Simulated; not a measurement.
# Se2Cu4, PBE: a self-consistent calculation at fixed positions

Program: an electronic-structure code (development build), plane waves with its own PAW datasets. The cell is a known structure type with other elements put in, at an estimated volume. It was generated, and needn't be a real material.

## Input

Lengths are in Å, energies in eV and positions fractional. Keys for the starting density, mixing and convergence are left out.

```yaml
crystal:
  lattice:
    - [5.409839, 0.0, 0.0]
    - [-2.704919, 4.685061, 0.0]
    - [0.0, 0.0, 7.066985]
  atoms:
    - { symbol: Se, position: [0.3333, 0.6667, 0.25] }
    - { symbol: Se, position: [0.6666, 0.3333, 0.75] }
    - { symbol: Cu, position: [0.0, 0.0, 0.0] }
    - { symbol: Cu, position: [0.0, 0.0, 0.5] }
    - { symbol: Cu, position: [0.6667, 0.3333, 0.25] }
    - { symbol: Cu, position: [0.3334, 0.6667, 0.75] }
kpoints:
  mp_grid: { grid: [4, 4, 3], shift: [0.0, 0.0, 0.0] }
magnetization:
  spin_polarized: false
scf:
  occupations: { method: gaussian, width: 0.0358 }
  lower_state_search: "off"
hamiltonian:
  pseudopotentials: { kind: paw }
  xc: pbe
basis:
  ecutwfc: 420
```

## Result

- Free energy: -37431.4065 eV per cell, -6238.5677 eV per atom (its zero depends on the PAW datasets)
- Energy extrapolated to zero smearing: -37431.4051 eV per cell
- Valence electrons: 108
- k-points at the start of the run: 14
- Spin: not polarised

Electrons near each atom are the smooth valence density's integral over a sphere (radii in Å: Se 1.40, Cu 1.40). The spheres may overlap, only waves up to 11 Å⁻¹ are summed, and the values aren't ionic charges.

| Atom | Electrons |
|---|---|
| Se 1 | 14.67 |
| Se 2 | 14.67 |
| Cu 3 | 17.79 |
| Cu 4 | 17.79 |
| Cu 5 | 17.86 |
| Cu 6 | 17.86 |

Long-wave Fourier components of the smooth valence density, as the integral over the cell of the density times exp(-iG·r), in electrons:

| h k l | d, Å | Re | Im |
|---|---|---|---|
| 0 1 0 | 4.685 | 3.26 | 0.00 |
| 1 0 0 | 4.685 | 3.24 | 0.00 |
| 1 -1 0 | 4.685 | 3.24 | 0.00 |
| 0 1 1 | 3.905 | -6.00 | 0.00 |
| 0 1 -1 | 3.905 | 6.00 | 0.00 |
| 1 0 1 | 3.905 | 6.00 | -0.02 |
| 1 0 -1 | 3.905 | -6.00 | 0.02 |
| 1 -1 1 | 3.905 | -6.00 | 0.02 |
| 1 -1 -1 | 3.905 | 6.00 | -0.02 |
| 0 0 2 | 3.534 | -23.8 | 0.00 |
| 0 1 2 | 2.821 | 52.8 | 0.00 |
| 0 1 -2 | 2.821 | 52.8 | 0.00 |
| 1 0 2 | 2.821 | 52.8 | 0.00 |
| 1 0 -2 | 2.821 | 52.8 | 0.00 |

This state isn't known to be the ground state.
